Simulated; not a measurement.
# Ti2As2, PBE +U: a self-consistent calculation at fixed positions

Program: an electronic-structure code (development build), plane waves with its own PAW datasets. The cell is a known structure type with other elements put in, at an estimated volume. It was generated, and needn't be a real material.

## Input

Lengths are in Å, energies in eV and positions fractional. Keys for the starting density, mixing and convergence are left out.

```yaml
crystal:
  lattice:
    - [2.7822468, 2.7822468, 0.0]
    - [-2.7822468, 2.7822468, 0.0]
    - [0.0, 0.0, 5.5644936]
  atoms:
    - { symbol: Ti, position: [0.0, 0.0, 0.0], spin: 1.0 }
    - { symbol: Ti, position: [0.5, 0.5, 0.5], spin: -1.0 }
    - { symbol: As, position: [0.5, 0.0, 0.25] }
    - { symbol: As, position: [0.0, 0.5, 0.75] }
kpoints:
  mp_grid: { grid: [5, 5, 3], shift: [0.0, 0.0, 0.5] }
magnetization:
  spin_polarized: true
scf:
  occupations: { method: gaussian, width: 0.093 }
hamiltonian:
  pseudopotentials: { kind: paw }
  xc: pbe
  hubbard:
    projectors: all-electron-ortho-atomic
    sites: [{ species: Ti, l: d, u_eff: 2.6 }]
basis:
  ecutwfc: 420
```

## Result

- Free energy: -14707.6247 eV per cell, -3676.9062 eV per atom (its zero depends on the PAW datasets)
- Energy extrapolated to zero smearing: -14707.6234 eV per cell
- Valence electrons: 54
- k-points at the start of the run: 12
- Spin: collinear
- Total spin moment of the cell: about 2.0 μB

Electrons near each atom are the smooth valence density's integral over a sphere (radii in Å: Ti 1.40, As 1.40). The spheres may overlap, only waves up to 11 Å⁻¹ are summed, and the values aren't ionic charges. The spin moments are the program's own, from other spheres that don't overlap.

| Atom | Electrons | Spin moment, μB |
|---|---|---|
| Ti 1 | 11.05 | 0.90 |
| Ti 2 | 11.02 | 0.73 |
| As 3 | 14.56 | -0.09 |
| As 4 | 14.56 | -0.09 |

Long-wave Fourier components of the smooth valence density, as its integral over the cell times exp(-iG·r), in electrons:

| h k l | d, Å | Re | Im |
|---|---|---|---|
| 0 0 1 | 5.564 | 0.03 | 0.00 |
| 0 1 1 | 3.213 | 15.2 | -21.2 |
| 0 1 -1 | 3.213 | 15.2 | 21.2 |
| 1 0 1 | 3.213 | 15.2 | 21.2 |
| 1 0 -1 | 3.213 | 15.2 | -21.2 |
| 0 0 2 | 2.782 | -5.45 | 0.00 |
| 1 1 0 | 2.782 | -5.60 | 0.00 |
| 1 -1 0 | 2.782 | -5.60 | 0.00 |
| 0 1 2 | 2.272 | 0.05 | -0.01 |
| 0 1 -2 | 2.272 | 0.05 | 0.01 |
| 1 0 2 | 2.272 | 0.05 | 0.01 |
| 1 0 -2 | 2.272 | 0.05 | -0.01 |
| 0 2 0 | 1.967 | 23.5 | 0.00 |
| 1 1 2 | 1.967 | 23.6 | 0.00 |

This state isn't known to be the ground state.
